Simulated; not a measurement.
# Ru4Th2, PBE: a self-consistent calculation at fixed positions

Program: an electronic-structure code (development build), plane waves with its own PAW datasets. The cell is a known structure type with other elements put in, at an estimated volume. It was generated, and needn't be a real material.

## Input

Lengths are in Å, energies in eV and positions fractional. Keys for the starting density, mixing and convergence are left out.

```yaml
crystal:
  lattice:
    - [0.0, 3.86689, 3.86689]
    - [3.86689, 0.0, 3.86689]
    - [3.86689, 3.86689, 0.0]
  atoms:
    - { symbol: Ru, position: [0.625, 0.625, 0.625] }
    - { symbol: Ru, position: [0.125, 0.625, 0.625] }
    - { symbol: Ru, position: [0.625, 0.625, 0.125] }
    - { symbol: Ru, position: [0.625, 0.125, 0.625] }
    - { symbol: Th, position: [0.0, 0.0, 0.0] }
    - { symbol: Th, position: [0.25, 0.25, 0.25] }
kpoints:
  mp_grid: { grid: [4, 4, 4], shift: [0.0, 0.0, 0.0] }
magnetization:
  spin_polarized: false
scf:
  occupations: { method: fermi_dirac }
  lower_state_search: "off"
hamiltonian:
  pseudopotentials: { kind: paw }
  xc: pbe
basis:
  ecutwfc: 420
```

## Result

- Free energy: -49983.8986 eV per cell, -8330.6498 eV per atom (its zero depends on the PAW datasets)
- Energy extrapolated to zero smearing: -49983.7875 eV per cell
- Valence electrons: 88
- k-points at the start of the run: 8
- Spin: not polarised

Electrons near each atom are the smooth valence density's integral over a sphere (radii in Å: Ru 1.40, Th 1.40). The spheres may overlap, only waves up to 11 Å⁻¹ are summed, and the values aren't ionic charges.

| Atom | Electrons |
|---|---|
| Ru 1 | 15.19 |
| Ru 2 | 15.19 |
| Ru 3 | 15.19 |
| Ru 4 | 15.19 |
| Th 5 | 8.68 |
| Th 6 | 8.68 |

Long-wave Fourier components of the smooth valence density, as its integral over the cell times exp(-iG·r), in electrons:

| h k l | d, Å | Re | Im |
|---|---|---|---|
| 0 0 1 | 4.465 | -10.9 | 10.9 |
| 0 1 0 | 4.465 | -10.9 | 10.9 |
| 1 0 0 | 4.465 | -10.9 | 10.9 |
| 1 1 1 | 4.465 | -10.9 | -10.9 |
| 0 1 -1 | 2.734 | 6.05 | 0.00 |
| 1 0 -1 | 2.734 | 6.05 | 0.00 |
| 1 1 2 | 2.734 | 6.05 | 0.00 |
| 1 2 1 | 2.734 | 6.05 | 0.00 |
| 1 -1 0 | 2.734 | 6.05 | 0.00 |
| 2 1 1 | 2.734 | 6.05 | 0.00 |
| 0 1 2 | 2.332 | 12.3 | 12.3 |
| 0 2 1 | 2.332 | 12.3 | 12.3 |
| 1 0 2 | 2.332 | 12.3 | 12.3 |
| 1 1 -1 | 2.332 | 12.3 | -12.3 |

This state isn't known to be the ground state.
